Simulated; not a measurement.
# Ca2H2I3Bi2O4Lu, a composed functional: a self-consistent calculation at fixed positions

Program: an electronic-structure code (development build), plane waves with its own PAW datasets. The cell is a stack of two films. It was generated, and needn't be a real material.

## Input

Lengths are in Å, energies in eV and positions fractional. Keys for the starting density, mixing and convergence are left out.

```yaml
crystal:
  lattice:
    - [3.980641, -0.009007, -0.017989]
    - [-0.020964, 9.163744, 0.230674]
    - [-0.037182, 0.204857, 8.318831]
  atoms:
    - { symbol: Ca, position: [0.207805, 0.670479, 0.118245] }
    - { symbol: Ca, position: [0.716074, 0.35625, 0.369753] }
    - { symbol: H, position: [0.695296, 0.536433, 0.1324] }
    - { symbol: H, position: [0.178435, 0.52343, 0.388786] }
    - { symbol: I, position: [0.233718, 0.186437, 0.142402] }
    - { symbol: I, position: [0.752165, 0.852399, 0.384109] }
    - { symbol: Bi, position: [0.825063, 0.110629, 0.618647] }
    - { symbol: Bi, position: [0.787374, 0.600557, 0.615615] }
    - { symbol: I, position: [0.309031, 0.340661, 0.887846] }
    - { symbol: O, position: [0.839154, 0.019051, 0.850769] }
    - { symbol: O, position: [0.296557, 0.001334, 0.622103] }
    - { symbol: O, position: [0.832586, 0.718538, 0.859613] }
    - { symbol: O, position: [0.289013, 0.710725, 0.616885] }
    - { symbol: Lu, position: [0.284061, 0.854336, 0.846178] }
kpoints:
  mp_grid: { grid: [5, 2, 2], shift: [0.5, 0.5, 0.0] }
magnetization:
  spin_polarized: false
scf:
  occupations: { method: fermi_dirac }
  lower_state_search: "off"
hamiltonian:
  pseudopotentials: { kind: paw }
  xc:
    exchange: { pbe: { weight: 1.0, kappa: 0.898, mu: 0.1357 } }
    correlation: lda
basis:
  ecutwfc: 420
```

## Result

- Free energy: -67819.9709 eV per cell, -4844.2836 eV per atom (its zero depends on the PAW datasets)
- Energy extrapolated to zero smearing: -67819.9285 eV per cell
- Valence electrons: 152
- k-points at the start of the run: 10
- Spin: not polarised

Electrons near each atom are the smooth valence density's integral over a sphere (radii in Å: Ca 1.40, H 0.66, I 1.40, Bi 1.40, O 0.95, Lu 1.40). The spheres may overlap, only waves up to 11 Å⁻¹ are summed, and the values aren't ionic charges.

| Atom | Electrons |
|---|---|
| Ca 1 | 8.39 |
| Ca 2 | 8.44 |
| H 3 | 0.65 |
| H 4 | 0.62 |
| I 5 | 15.25 |
| I 6 | 15.16 |
| Bi 7 | 12.89 |
| Bi 8 | 12.74 |
| I 9 | 15.23 |
| O 10 | 5.64 |
| O 11 | 5.67 |
| O 12 | 5.62 |
| O 13 | 5.64 |
| Lu 14 | 22.94 |

Long-wave Fourier components of the smooth valence density, as its integral over the cell times exp(-iG·r), in electrons:

| h k l | d, Å | Re | Im |
|---|---|---|---|
| 0 1 0 | 9.155 | 18.1 | 14.6 |
| 0 0 1 | 8.311 | 2.35 | 28.0 |
| 0 1 1 | 6.312 | -16.4 | 2.26 |
| 0 1 -1 | 6.007 | 14.9 | -17.4 |
| 0 2 0 | 4.578 | -21.5 | 8.38 |
| 0 0 2 | 4.155 | -6.18 | 10.9 |
| 0 2 1 | 4.097 | -19.7 | 18.6 |
| 1 0 0 | 3.981 | 2.72 | -12.8 |
| 0 2 -1 | 3.928 | -10.8 | 2.10 |
| 0 1 2 | 3.857 | -21.0 | 4.00 |
| 0 1 -2 | 3.715 | 6.60 | -9.48 |
| 1 -1 0 | 3.656 | 6.30 | -6.62 |
| 1 1 0 | 3.645 | -0.55 | -3.60 |
| 1 0 -1 | 3.602 | -12.5 | -41.8 |

This state isn't known to be the ground state.
